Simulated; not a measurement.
# KAg2S4P, PBE: a self-consistent calculation at fixed positions

Program: an electronic-structure code (development build), plane waves with its own PAW datasets. The cell is a known structure type with other elements put in, then strained and with its atoms displaced. It was generated, and needn't be a real material.

## Input

Lengths are in Å, energies in eV and positions fractional. Keys for the starting density, mixing and convergence are left out.

```yaml
crystal:
  lattice:
    - [-3.262242, 3.402746, 4.116959]
    - [3.369931, -3.565977, 4.338049]
    - [3.208058, 3.511792, -4.250167]
  atoms:
    - { symbol: K, position: [0.007218, 0.002907, 0.004348] }
    - { symbol: Ag, position: [0.751859, 0.248297, 0.500506] }
    - { symbol: Ag, position: [0.24801, 0.747427, 0.492749] }
    - { symbol: S, position: [0.850343, 0.458636, 0.99258] }
    - { symbol: S, position: [0.536623, 0.53999, 0.391858] }
    - { symbol: S, position: [0.453139, 0.852332, 0.999892] }
    - { symbol: S, position: [0.141391, 0.139613, 0.6024] }
    - { symbol: P, position: [0.503882, 0.509247, 0.008735] }
kpoints:
  mp_grid: { grid: [4, 4, 4], shift: [0.0, 0.5, 0.0] }
magnetization:
  spin_polarized: false
scf:
  occupations: { method: fermi_dirac }
  lower_state_search: "off"
hamiltonian:
  pseudopotentials: { kind: paw }
  xc: pbe
basis:
  ecutwfc: 420
```

## Result

- Free energy: -21085.3944 eV per cell, -2635.6743 eV per atom (its zero depends on the PAW datasets)
- Energy extrapolated to zero smearing: -21085.3817 eV per cell
- Valence electrons: 76
- k-points at the start of the run: 32
- Spin: not polarised

Electrons near each atom are the smooth valence density's integral over a sphere (radii in Å: K 1.40, Ag 1.40, S 1.32, P 1.39). The spheres may overlap, only waves up to 11 Å⁻¹ are summed, and the values aren't ionic charges.

| Atom | Electrons |
|---|---|
| K 1 | 7.85 |
| Ag 2 | 18.03 |
| Ag 3 | 18.02 |
| S 4 | 5.29 |
| S 5 | 5.27 |
| S 6 | 5.24 |
| S 7 | 5.24 |
| P 8 | 4.44 |

Long-wave Fourier components of the smooth valence density, as the integral over the cell of the density times exp(-iG·r), in electrons:

| h k l | d, Å | Re | Im |
|---|---|---|---|
| 0 1 -1 | 5.452 | -0.50 | 0.17 |
| 0 1 0 | 5.255 | 0.50 | 0.17 |
| 1 0 0 | 5.251 | 0.86 | -0.40 |
| 1 0 -1 | 5.126 | 1.04 | -0.50 |
| 1 -1 0 | 4.800 | -20.1 | 0.21 |
| 0 0 1 | 4.728 | -20.0 | -0.94 |
| 1 1 -1 | 4.224 | -27.4 | -0.21 |
| 1 -1 1 | 3.455 | 25.4 | -0.48 |
| 1 -1 -1 | 3.288 | 24.6 | -0.71 |
| 0 2 -1 | 3.245 | 33.2 | 9.60 |
| 1 1 -2 | 3.162 | 32.7 | -10.0 |
| 1 1 0 | 3.138 | 32.9 | -9.43 |
| 2 0 -1 | 3.102 | 31.9 | 8.34 |
| 1 -2 1 | 2.936 | 5.42 | 5.04 |

This state isn't known to be the ground state.
